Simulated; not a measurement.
# Ga4Eu2, PBE +U: a self-consistent calculation at fixed positions

Program: an electronic-structure code (development build), plane waves with its own PAW datasets. The cell matches entry 1524294 of the Crystallography Open Database, at 0.962 times its volume per atom.

## Input

Lengths are in Å, energies in eV and positions fractional. Keys for the starting density, mixing and convergence are left out.

```yaml
crystal:
  lattice:
    - [2.14481236, 3.71492361, 0.0]
    - [-2.14481236, 3.71492361, 4.46239442]
    - [4.28962472, 0.0, 4.46239442]
  atoms:
    - { symbol: Ga, position: [0.25, 0.4167, 0.0833] }
    - { symbol: Ga, position: [0.75, 0.9167, 0.5833] }
    - { symbol: Ga, position: [0.24995, 0.08335, 0.41665] }
    - { symbol: Ga, position: [0.74995, 0.58335, 0.91665] }
    - { symbol: Eu, position: [0.0, 0.0, 0.0] }
    - { symbol: Eu, position: [0.5, 0.5, 0.5] }
kpoints:
  mp_grid: { grid: [5, 3, 3], shift: [0.0, 0.0, 0.0] }
magnetization:
  spin_polarized: true
scf:
  occupations: { method: methfessel_paxton, width: 0.1645 }
hamiltonian:
  pseudopotentials: { kind: paw }
  xc: pbe
  hubbard:
    projectors: all-electron-ortho-atomic
    sites: [{ species: Eu, l: f, u_eff: 2.45 }]
basis:
  ecutwfc: 420
```

## Result

- Free energy: -32667.8295 eV per cell, -5444.6382 eV per atom (its zero depends on the PAW datasets)
- Energy extrapolated to zero smearing: -32667.8323 eV per cell
- Valence electrons: 86
- k-points at the start of the run: 23
- Spin: collinear
- Total spin moment of the cell: about 14.1 μB

Electrons near each atom are the smooth valence density's integral over a sphere (radii in Å: Ga 1.40, Eu 1.40). The spheres may overlap, only waves up to 11 Å⁻¹ are summed, and the values aren't ionic charges. The spin moments are the program's own, from other spheres that don't overlap.

| Atom | Electrons | Spin moment, μB |
|---|---|---|
| Ga 1 | 12.20 | -0.01 |
| Ga 2 | 12.20 | -0.01 |
| Ga 3 | 12.20 | -0.01 |
| Ga 4 | 12.20 | -0.01 |
| Eu 5 | 14.79 | 6.86 |
| Eu 6 | 14.79 | 6.86 |

Long-wave Fourier components of the smooth valence density, as its integral over the cell times exp(-iG·r), in electrons:

| h k l | d, Å | Re | Im |
|---|---|---|---|
| 0 1 1 | 4.462 | -17.9 | 0.00 |
| 0 1 -1 | 3.715 | 2.64 | 0.01 |
| 1 0 1 | 3.715 | 2.62 | -0.01 |
| 1 1 0 | 3.715 | 2.63 | 0.00 |
| 0 0 2 | 2.855 | 36.3 | 0.01 |
| 0 2 0 | 2.855 | 36.3 | -0.01 |
| 1 1 2 | 2.855 | 36.3 | 0.01 |
| 1 -1 0 | 2.855 | 36.3 | 0.01 |
| 1 0 -1 | 2.855 | 36.3 | 0.00 |
| 1 2 1 | 2.855 | 36.3 | 0.00 |
| 0 2 2 | 2.231 | 44.1 | 0.00 |
| 1 -1 2 | 2.145 | 42.4 | 0.02 |
| 1 2 -1 | 2.145 | 42.4 | -0.01 |
| 2 1 1 | 2.145 | 42.4 | 0.01 |

This state isn't known to be the ground state.
